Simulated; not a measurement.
# V2Cl4, PBE +U: a self-consistent calculation at fixed positions

Program: an electronic-structure code (development build), plane waves with its own PAW datasets. The cell is a known structure type with other elements put in, at an estimated volume. It was generated, and needn't be a real material.

## Input

Lengths are in Å, energies in eV and positions fractional. Keys for the starting density, mixing and convergence are left out.

```yaml
crystal:
  lattice:
    - [5.92908796, 0.0, 0.0]
    - [0.0, 5.92908796, 0.0]
    - [0.0, 0.0, 3.89749591]
  atoms:
    - { symbol: V, position: [0.0, 0.0, 0.0], spin: 3.0 }
    - { symbol: V, position: [0.5, 0.5, 0.5], spin: 3.0 }
    - { symbol: Cl, position: [0.304, 0.304, 0.0] }
    - { symbol: Cl, position: [0.696, 0.696, 0.0] }
    - { symbol: Cl, position: [0.804, 0.196, 0.5] }
    - { symbol: Cl, position: [0.196, 0.804, 0.5] }
kpoints:
  mp_grid: { grid: [3, 3, 5], shift: [0.5, 0.5, 0.5] }
magnetization:
  spin_polarized: true
scf:
  occupations: { method: fermi_dirac, width: 0.0647 }
hamiltonian:
  pseudopotentials: { kind: paw }
  xc: pbe
  hubbard:
    projectors: all-electron-ortho-atomic
    sites: [{ species: V, l: d, u_eff: 5.82 }]
basis:
  ecutwfc: 420
```

## Result

- Free energy: -10146.1161 eV per cell, -1691.0194 eV per atom (its zero depends on the PAW datasets)
- Energy extrapolated to zero smearing: -10146.1161 eV per cell
- Valence electrons: 54
- k-points at the start of the run: 9
- Spin: collinear
- Total spin moment of the cell: about 6.0 μB

Electrons near each atom are the smooth valence density's integral over a sphere (radii in Å: V 1.40, Cl 1.28). The spheres may overlap, only waves up to 11 Å⁻¹ are summed, and the values aren't ionic charges. The spin moments are the program's own, from other spheres that don't overlap.

| Atom | Electrons | Spin moment, μB |
|---|---|---|
| V 1 | 11.72 | 2.57 |
| V 2 | 11.72 | 2.57 |
| Cl 3 | 6.30 | -0.01 |
| Cl 4 | 6.30 | -0.01 |
| Cl 5 | 6.30 | -0.01 |
| Cl 6 | 6.30 | -0.01 |

Long-wave Fourier components of the smooth valence density, as the integral over the cell of the density times exp(-iG·r), in electrons:

| h k l | d, Å | Re | Im |
|---|---|---|---|
| 1 1 0 | 4.192 | 21.9 | 0.00 |
| 1 -1 0 | 4.192 | 21.9 | 0.00 |
| 0 1 1 | 3.257 | 12.2 | 0.00 |
| 0 1 -1 | 3.257 | 12.2 | 0.00 |
| 1 0 1 | 3.257 | 12.2 | 0.00 |
| 1 0 -1 | 3.257 | 12.2 | 0.00 |
| 0 2 0 | 2.965 | 5.78 | 0.00 |
| 2 0 0 | 2.965 | 5.78 | 0.00 |
| 1 1 1 | 2.854 | -11.7 | 0.00 |
| 1 1 -1 | 2.854 | -11.7 | 0.00 |
| 1 -1 1 | 2.854 | 11.7 | 0.00 |
| 1 -1 -1 | 2.854 | 11.7 | 0.00 |
| 1 2 0 | 2.652 | 6.87 | 0.00 |
| 1 -2 0 | 2.652 | -6.87 | 0.00 |

This state isn't known to be the ground state.
